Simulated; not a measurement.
# Br4, PBE: a self-consistent calculation at fixed positions

Program: an electronic-structure code (development build), plane waves with its own PAW datasets. The cell is a known structure type with other elements put in, at an estimated volume. It was generated, and needn't be a real material.

## Input

Lengths are in Å, energies in eV and positions fractional. Keys for the starting density, mixing and convergence are left out.

```yaml
crystal:
  lattice:
    - [3.217696, 2.299827, 0.0]
    - [3.217696, -2.299827, 0.0]
    - [0.0, 0.0, -8.508224]
  atoms:
    - { symbol: Br, position: [0.1224, 0.8776, 0.8978] }
    - { symbol: Br, position: [0.3776, 0.6224, 0.3978] }
    - { symbol: Br, position: [0.8776, 0.1224, 0.1022] }
    - { symbol: Br, position: [0.6224, 0.3776, 0.6022] }
kpoints:
  mp_grid: { grid: [5, 5, 2], shift: [0.0, 0.0, 0.5] }
magnetization:
  spin_polarized: false
scf:
  occupations: { method: gaussian, width: 0.013 }
  lower_state_search: "off"
hamiltonian:
  pseudopotentials: { kind: paw }
  xc: pbe
basis:
  ecutwfc: 420
```

## Result

- Free energy: -11131.1682 eV per cell, -2782.7921 eV per atom (its zero depends on the PAW datasets)
- Energy extrapolated to zero smearing: -11131.1682 eV per cell
- Valence electrons: 28
- k-points at the start of the run: 9
- Spin: not polarised

Electrons near each atom are the smooth valence density's integral over a sphere (radii in Å: Br 1.40). The spheres may overlap, only waves up to 11 Å⁻¹ are summed, and the values aren't ionic charges.

| Atom | Electrons |
|---|---|
| Br 1 | 6.30 |
| Br 2 | 6.30 |
| Br 3 | 6.30 |
| Br 4 | 6.30 |

Long-wave Fourier components of the smooth valence density, as its integral over the cell times exp(-iG·r), in electrons:

| h k l | d, Å | Re | Im |
|---|---|---|---|
| 0 0 2 | 4.254 | 5.04 | 0.00 |
| 0 1 1 | 3.425 | 7.86 | 0.00 |
| 0 1 -1 | 3.425 | 7.86 | 0.00 |
| 1 0 1 | 3.425 | 7.86 | 0.00 |
| 1 0 -1 | 3.425 | 7.86 | 0.00 |
| 1 1 0 | 3.218 | 12.2 | 0.00 |
| 0 1 2 | 2.810 | -6.63 | 0.00 |
| 0 1 -2 | 2.810 | 6.63 | 0.00 |
| 1 0 2 | 2.810 | 6.63 | 0.00 |
| 1 0 -2 | 2.810 | -6.63 | 0.00 |
| 1 1 2 | 2.566 | 2.35 | 0.00 |
| 1 1 -2 | 2.566 | 2.35 | 0.00 |
| 1 -1 0 | 2.300 | 0.36 | 0.00 |
| 0 1 3 | 2.260 | -1.74 | 0.00 |

This state isn't known to be the ground state.
